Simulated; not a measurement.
# SeY, PBE: a self-consistent calculation at fixed positions

Program: an electronic-structure code (development build), plane waves with its own PAW datasets. The cell is a known structure type with other elements put in, at an estimated volume. It was generated, and needn't be a real material.

## Input

Lengths are in Å, energies in eV and positions fractional. Keys for the starting density, mixing and convergence are left out.

```yaml
crystal:
  lattice:
    - [0.0, 2.869293, 2.869293]
    - [2.869293, 0.0, 2.869293]
    - [2.869293, 2.869293, 0.0]
  atoms:
    - { symbol: Se, position: [0.5, 0.5, 0.5] }
    - { symbol: "Y", position: [0.0, 0.0, 0.0] }
kpoints:
  mp_grid: { grid: [5, 5, 5], shift: [0.0, 0.0, 0.0] }
magnetization:
  spin_polarized: false
scf:
  occupations: { method: fermi_dirac, width: 0.0388 }
  lower_state_search: "off"
hamiltonian:
  pseudopotentials: { kind: paw }
  xc: pbe
basis:
  ecutwfc: 420
```

## Result

- Free energy: -9321.3177 eV per cell, -4660.6589 eV per atom (its zero depends on the PAW datasets)
- Energy extrapolated to zero smearing: -9321.3117 eV per cell
- Valence electrons: 27
- k-points at the start of the run: 10
- Spin: not polarised

Electrons near each atom are the smooth valence density's integral over a sphere (radii in Å: Se 1.40, Y 1.40). The spheres may overlap, only waves up to 11 Å⁻¹ are summed, and the values aren't ionic charges.

| Atom | Electrons |
|---|---|
| Se 1 | 15.24 |
| Y 2 | 8.89 |

Long-wave Fourier components of the smooth valence density, as its integral over the cell times exp(-iG·r), in electrons:

| h k l | d, Å | Re | Im |
|---|---|---|---|
| 0 0 1 | 3.313 | -5.77 | 0.00 |
| 0 1 0 | 3.313 | -5.77 | 0.00 |
| 1 0 0 | 3.313 | -5.77 | 0.00 |
| 1 1 1 | 3.313 | -5.77 | 0.00 |
| 0 1 1 | 2.869 | 15.5 | 0.00 |
| 1 0 1 | 2.869 | 15.5 | 0.00 |
| 1 1 0 | 2.869 | 15.5 | 0.00 |
| 0 1 -1 | 2.029 | 10.8 | 0.00 |
| 1 0 -1 | 2.029 | 10.8 | 0.00 |
| 1 1 2 | 2.029 | 10.8 | 0.00 |
| 1 2 1 | 2.029 | 10.8 | 0.00 |
| 1 -1 0 | 2.029 | 10.8 | 0.00 |
| 2 1 1 | 2.029 | 10.8 | 0.00 |
| 0 1 2 | 1.730 | -4.60 | 0.00 |

This state isn't known to be the ground state.
